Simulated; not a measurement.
# H2O6Fe2, r2SCAN: a self-consistent calculation at fixed positions

Program: an electronic-structure code (development build), plane waves with its own PAW datasets. The cell is a known structure type with other elements put in, at an estimated volume. It was generated, and needn't be a real material.

## Input

Lengths are in Å, energies in eV and positions fractional. Keys for the starting density, mixing and convergence are left out.

```yaml
crystal:
  lattice:
    - [4.72617236, 0.0, 0.0]
    - [-2.36308668, 4.09298697, 0.0]
    - [0.0, 0.0, 3.98910903]
  atoms:
    - { symbol: H, position: [0.3333, 0.6667, 0.75] }
    - { symbol: H, position: [0.6666, 0.3333, 0.25] }
    - { symbol: O, position: [0.158, 0.316, 0.25] }
    - { symbol: O, position: [0.842, 0.158, 0.75] }
    - { symbol: O, position: [0.684, 0.842, 0.25] }
    - { symbol: O, position: [0.842, 0.684, 0.75] }
    - { symbol: O, position: [0.158, 0.842, 0.25] }
    - { symbol: O, position: [0.316, 0.158, 0.75] }
    - { symbol: Fe, position: [0.0, 0.0, 0.0] }
    - { symbol: Fe, position: [0.0, 0.0, 0.5] }
kpoints:
  mp_grid: { grid: [5, 5, 5], shift: [0.0, 0.0, 0.0] }
magnetization:
  spin_polarized: false
scf:
  occupations: { method: fermi_dirac }
  lower_state_search: "off"
hamiltonian:
  pseudopotentials: { kind: paw }
  xc: r2scan
basis:
  ecutwfc: 500
```

## Result

- Free energy: -12390.1365 eV per cell, -1239.0137 eV per atom (its zero depends on the PAW datasets)
- Energy extrapolated to zero smearing: -12390.0671 eV per cell
- Valence electrons: 70
- k-points at the start of the run: 27
- Spin: not polarised

Electrons near each atom are the smooth valence density's integral over a sphere (radii in Å: H 0.66, O 0.95, Fe 1.40). The spheres may overlap, only waves up to 11 Å⁻¹ are summed, and the values aren't ionic charges.

| Atom | Electrons |
|---|---|
| H 1 | 0.34 |
| H 2 | 0.34 |
| O 3 | 5.91 |
| O 4 | 5.91 |
| O 5 | 5.91 |
| O 6 | 5.91 |
| O 7 | 5.91 |
| O 8 | 5.91 |
| Fe 9 | 22.54 |
| Fe 10 | 22.54 |

Long-wave Fourier components of the smooth valence density, as its integral over the cell times exp(-iG·r), in electrons:

| h k l | d, Å | Re | Im |
|---|---|---|---|
| 0 1 0 | 4.093 | 32.2 | 0.00 |
| 1 -1 0 | 4.093 | 32.2 | 0.00 |
| 1 0 0 | 4.093 | 32.2 | 0.00 |
| 0 1 1 | 2.857 | 5.79 | 0.00 |
| 0 1 -1 | 2.857 | -5.79 | 0.00 |
| 1 0 1 | 2.857 | -5.79 | 0.00 |
| 1 0 -1 | 2.857 | 5.79 | 0.00 |
| 1 -1 1 | 2.857 | 5.79 | 0.00 |
| 1 -1 -1 | 2.857 | -5.79 | 0.00 |
| 1 -2 0 | 2.363 | 12.9 | 0.00 |
| 1 1 0 | 2.363 | 12.9 | 0.00 |
| 2 -1 0 | 2.363 | 12.9 | 0.00 |
| 0 2 0 | 2.046 | 7.68 | 0.00 |
| 2 -2 0 | 2.046 | 7.68 | 0.00 |

This state isn't known to be the ground state.
